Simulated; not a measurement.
# K2Sb2Al2O7, r2SCAN: a self-consistent calculation at fixed positions

Program: an electronic-structure code (development build), plane waves with its own PAW datasets. The cell is strained, with displaced atoms. It was generated, and needn't be a real material.

## Input

Lengths are in Å, energies in eV and positions fractional. Keys for the starting density, mixing and convergence are left out.

```yaml
crystal:
  lattice:
    - [5.621953, -0.003509, 0.055924]
    - [-2.814016, 4.871079, -0.043147]
    - [0.079877, -0.025044, 7.924805]
  atoms:
    - { symbol: K, position: [0.335754, 0.664575, 0.594962] }
    - { symbol: K, position: [0.658086, 0.313636, 0.394706] }
    - { symbol: Sb, position: [0.328725, 0.670702, 0.154289] }
    - { symbol: Sb, position: [0.678725, 0.33314, 0.848461] }
    - { symbol: Al, position: [0.007553, 0.994535, 0.214223] }
    - { symbol: Al, position: [0.00464, 0.983719, 0.785092] }
    - { symbol: O, position: [0.179818, 0.847433, 0.283238] }
    - { symbol: O, position: [0.173948, 0.336873, 0.27807] }
    - { symbol: O, position: [0.673075, 0.841107, 0.277567] }
    - { symbol: O, position: [0.848271, 0.165588, 0.703217] }
    - { symbol: O, position: [0.315766, 0.141821, 0.719175] }
    - { symbol: O, position: [0.820605, 0.664751, 0.709715] }
    - { symbol: O, position: [0.990934, 0.984583, 0.001576] }
kpoints:
  mp_grid: { grid: [4, 4, 3], shift: [0.5, 0.0, 0.5] }
magnetization:
  spin_polarized: false
scf:
  occupations: { method: gaussian, width: 0.1395 }
  lower_state_search: "off"
hamiltonian:
  pseudopotentials: { kind: paw }
  xc: r2scan
basis:
  ecutwfc: 500
```

## Result

- Free energy: -21155.1810 eV per cell, -1627.3216 eV per atom (its zero depends on the PAW datasets)
- Energy extrapolated to zero smearing: -21155.1810 eV per cell
- Valence electrons: 96
- k-points at the start of the run: 24
- Spin: not polarised

Electrons near each atom are the smooth valence density's integral over a sphere (radii in Å: K 1.40, Sb 1.40, Al 1.40, O 0.95). The spheres may overlap, only waves up to 11 Å⁻¹ are summed, and the values aren't ionic charges.

| Atom | Electrons |
|---|---|
| K 1 | 7.83 |
| K 2 | 7.83 |
| Sb 3 | 13.72 |
| Sb 4 | 13.31 |
| Al 5 | 5.31 |
| Al 6 | 5.51 |
| O 7 | 5.92 |
| O 8 | 5.86 |
| O 9 | 5.86 |
| O 10 | 5.79 |
| O 11 | 5.86 |
| O 12 | 5.86 |
| O 13 | 5.89 |

Long-wave Fourier components of the smooth valence density, as the integral over the cell of the density times exp(-iG·r), in electrons:

| h k l | d, Å | Re | Im |
|---|---|---|---|
| 0 0 1 | 7.923 | 1.88 | -0.82 |
| 1 -1 0 | 4.871 | -5.33 | 0.30 |
| 0 1 0 | 4.869 | -2.32 | 0.58 |
| 1 0 0 | 4.866 | -3.70 | -0.28 |
| 1 -1 1 | 4.188 | 20.5 | -0.03 |
| 1 0 1 | 4.173 | -13.9 | 1.89 |
| 0 1 -1 | 4.160 | -13.8 | 1.09 |
| 0 1 1 | 4.137 | 19.9 | 0.37 |
| 1 0 -1 | 4.120 | 22.2 | -1.21 |
| 1 -1 -1 | 4.112 | -13.8 | -1.57 |
| 0 0 2 | 3.962 | -27.9 | -1.50 |
| 1 -1 2 | 3.105 | 20.8 | -1.04 |
| 1 0 2 | 3.094 | -18.4 | -0.13 |
| 0 1 -2 | 3.083 | -20.3 | 0.34 |

This state isn't known to be the ground state.
